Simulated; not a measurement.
# S4Li4Br4, PBE: a self-consistent calculation at fixed positions

Program: an electronic-structure code (development build), plane waves with its own PAW datasets. The cell is a known structure type with other elements put in, then strained and with its atoms displaced. It was generated, and needn't be a real material.

## Input

Lengths are in Å, energies in eV and positions fractional. Keys for the starting density, mixing and convergence are left out.

```yaml
crystal:
  lattice:
    - [8.802598, -0.047297, -0.040606]
    - [-0.02317, 4.257519, 0.005499]
    - [-0.028443, 0.007863, 6.157099]
  atoms:
    - { symbol: S, position: [0.159528, 0.272281, 0.984138] }
    - { symbol: S, position: [0.348445, 0.728688, 0.497257] }
    - { symbol: S, position: [0.640498, 0.231757, 0.460882] }
    - { symbol: S, position: [0.875376, 0.729915, 0.998503] }
    - { symbol: Li, position: [0.086647, 0.260701, 0.530185] }
    - { symbol: Li, position: [0.377152, 0.763754, 0.008854] }
    - { symbol: Li, position: [0.621013, 0.226943, 0.008916] }
    - { symbol: Li, position: [0.930461, 0.7657, 0.522255] }
    - { symbol: Br, position: [0.341587, 0.234824, 0.284345] }
    - { symbol: Br, position: [0.101813, 0.774375, 0.745548] }
    - { symbol: Br, position: [0.902725, 0.294936, 0.223928] }
    - { symbol: Br, position: [0.646404, 0.731229, 0.724518] }
kpoints:
  mp_grid: { grid: [2, 4, 3], shift: [0.5, 0.5, 0.0] }
magnetization:
  spin_polarized: false
scf:
  occupations: { method: fermi_dirac }
  lower_state_search: "off"
hamiltonian:
  pseudopotentials: { kind: paw }
  xc: pbe
basis:
  ecutwfc: 420
```

## Result

- Free energy: -15555.7886 eV per cell, -1296.3157 eV per atom (its zero depends on the PAW datasets)
- Energy extrapolated to zero smearing: -15555.6900 eV per cell
- Valence electrons: 64
- k-points at the start of the run: 12
- Spin: not polarised

Electrons near each atom are the smooth valence density's integral over a sphere (radii in Å: S 1.32, Li 1.40, Br 1.40). The spheres may overlap, only waves up to 11 Å⁻¹ are summed, and the values aren't ionic charges.

| Atom | Electrons |
|---|---|
| S 1 | 5.28 |
| S 2 | 5.19 |
| S 3 | 5.12 |
| S 4 | 5.26 |
| Li 5 | 2.86 |
| Li 6 | 2.47 |
| Li 7 | 2.46 |
| Li 8 | 3.14 |
| Br 9 | 6.14 |
| Br 10 | 6.27 |
| Br 11 | 6.17 |
| Br 12 | 6.06 |

Long-wave Fourier components of the smooth valence density, as its integral over the cell times exp(-iG·r), in electrons:

| h k l | d, Å | Re | Im |
|---|---|---|---|
| 1 0 0 | 8.802 | 4.01 | -1.65 |
| 0 0 1 | 6.157 | -1.29 | -0.03 |
| 1 0 -1 | 5.067 | 6.31 | -0.87 |
| 1 0 1 | 5.023 | 4.32 | 2.12 |
| 2 0 0 | 4.401 | -1.61 | -0.59 |
| 0 1 0 | 4.257 | -1.23 | 0.13 |
| 1 -1 0 | 3.849 | -0.33 | -1.33 |
| 1 1 0 | 3.816 | -2.07 | 0.09 |
| 2 0 -1 | 3.596 | -14.6 | 0.39 |
| 2 0 1 | 3.565 | 12.0 | 1.82 |
| 0 1 1 | 3.506 | -14.8 | -0.03 |
| 0 1 -1 | 3.498 | 13.6 | -1.14 |
| 1 -1 -1 | 3.273 | 2.01 | -2.95 |
| 1 -1 1 | 3.255 | 3.42 | 2.42 |

This state isn't known to be the ground state.
